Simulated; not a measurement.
# Ag4Sc, a composed functional: a self-consistent calculation at fixed positions

Program: an electronic-structure code (development build), plane waves with its own PAW datasets. The cell matches entry 2105374 of the Crystallography Open Database, at 1.017 times its volume per atom.

## Input

Lengths are in Å, energies in eV and positions fractional. Keys for the starting density, mixing and convergence are left out.

```yaml
crystal:
  lattice:
    - [0.0, 0.0, 4.0914]
    - [3.30542, -3.30542, 2.0457]
    - [3.30542, 3.30542, -2.0457]
  atoms:
    - { symbol: Ag, position: [0.4, 0.8, 0.6] }
    - { symbol: Ag, position: [0.2, 0.4, 0.8] }
    - { symbol: Ag, position: [0.6, 0.2, 0.4] }
    - { symbol: Ag, position: [0.8, 0.6, 0.2] }
    - { symbol: Sc, position: [0.0, 0.0, 0.0] }
kpoints:
  mp_grid: { grid: [3, 2, 2], shift: [0, 0, 0] }
magnetization:
  spin_polarized: false
scf:
  occupations: { method: fermi_dirac }
hamiltonian:
  pseudopotentials: { kind: paw }
  xc: { exchange: pbe, correlation: pbe, exx: { coeff: 0.388 } }
basis:
  ecutwfc: 420
```

## Result

The hybrid ran on the mesh above. Its free energy and density were then corrected to a 5×4×4 mesh, by adding the change that a PBE run showed between the two meshes.

- Free energy: -32516.2303 eV per cell, -6503.2461 eV per atom (its zero depends on the PAW datasets)
- Valence electrons: 87
- k-points at the start of the run: 8
- Spin: not polarised

Electrons near each atom are the smooth valence density's integral over a sphere (radii in Å: Ag 1.40, Sc 1.40). The spheres may overlap, only waves up to 11 Å⁻¹ are summed, and the values aren't ionic charges.

| Atom | Electrons |
|---|---|
| Ag 1 | 18.18 |
| Ag 2 | 18.18 |
| Ag 3 | 18.18 |
| Ag 4 | 18.18 |
| Sc 5 | 9.34 |

Long-wave Fourier components of the smooth valence density, as its integral over the cell times exp(-iG·r), in electrons:

| h k l | d, Å | Re | Im |
|---|---|---|---|
| 0 0 1 | 4.675 | -7.59 | 0.00 |
| 0 1 0 | 4.675 | -7.59 | 0.00 |
| 1 0 0 | 3.479 | -7.05 | 0.00 |
| 1 0 -1 | 3.479 | -7.05 | 0.00 |
| 1 1 0 | 3.479 | -7.05 | 0.00 |
| 1 1 -1 | 3.479 | -7.05 | 0.00 |
| 0 1 1 | 3.305 | -6.92 | 0.00 |
| 0 1 -1 | 3.305 | -6.92 | 0.00 |
| 1 0 1 | 2.396 | 46.4 | 0.00 |
| 1 0 -2 | 2.396 | -5.34 | 0.00 |
| 1 1 1 | 2.396 | -5.34 | 0.00 |
| 1 1 -2 | 2.396 | 46.4 | 0.00 |
| 1 2 0 | 2.396 | 46.4 | 0.00 |
| 1 2 -1 | 2.396 | -5.33 | 0.00 |

This state isn't known to be the ground state.
